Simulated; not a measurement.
# Pd3Tb, r2SCAN: a self-consistent calculation at fixed positions

Program: an electronic-structure code (development build), plane waves with its own PAW datasets. The cell is a known structure type with other elements put in, at an estimated volume. It was generated, and needn't be a real material.

## Input

Lengths are in Å, energies in eV and positions fractional. Keys for the starting density, mixing and convergence are left out.

```yaml
crystal:
  lattice:
    - [3.979803, 0.0, 0.0]
    - [0.0, 3.979803, 0.0]
    - [0.0, 0.0, 3.979803]
  atoms:
    - { symbol: Pd, position: [0.0, 0.5, 0.5] }
    - { symbol: Pd, position: [0.5, 0.0, 0.5] }
    - { symbol: Pd, position: [0.5, 0.5, 0.0] }
    - { symbol: Tb, position: [0.0, 0.0, 0.0] }
kpoints:
  mp_grid: { grid: [5, 5, 5], shift: [0.5, 0.5, 0.5] }
magnetization:
  spin_polarized: false
scf:
  occupations: { method: fermi_dirac }
  lower_state_search: standard
hamiltonian:
  pseudopotentials: { kind: paw }
  xc: r2scan
basis:
  ecutwfc: 500
```

## Result

- Free energy: -30911.5797 eV per cell, -7727.8949 eV per atom (its zero depends on the PAW datasets)
- Energy extrapolated to zero smearing: -30911.5381 eV per cell
- Valence electrons: 73
- k-points at the start of the run: 63 (the crystal's symmetry wasn't imposed)
- Spin: not polarised

Electrons near each atom are the smooth valence density's integral over a sphere (radii in Å: Pd 1.40, Tb 1.40). The spheres may overlap, only waves up to 11 Å⁻¹ are summed, and the values aren't ionic charges.

| Atom | Electrons |
|---|---|
| Pd 1 | 17.53 |
| Pd 2 | 17.53 |
| Pd 3 | 17.53 |
| Tb 4 | 17.11 |

Long-wave Fourier components of the smooth valence density, as its integral over the cell times exp(-iG·r), in electrons:

| h k l | d, Å | Re | Im |
|---|---|---|---|
| 0 0 1 | 3.980 | -0.06 | 0.00 |
| 0 1 0 | 3.980 | -0.06 | 0.00 |
| 1 0 0 | 3.980 | -0.06 | 0.00 |
| 0 1 1 | 2.814 | -0.09 | 0.00 |
| 0 1 -1 | 2.814 | -0.09 | 0.00 |
| 1 0 1 | 2.814 | -0.09 | 0.00 |
| 1 0 -1 | 2.814 | -0.09 | 0.00 |
| 1 1 0 | 2.814 | -0.09 | 0.00 |
| 1 -1 0 | 2.814 | -0.09 | 0.00 |
| 1 1 1 | 2.298 | 35.9 | 0.00 |
| 1 1 -1 | 2.298 | 35.9 | 0.00 |
| 1 -1 1 | 2.298 | 35.9 | 0.00 |
| 1 -1 -1 | 2.298 | 35.9 | 0.00 |
| 0 0 2 | 1.990 | 29.6 | 0.00 |

This state isn't known to be the ground state.
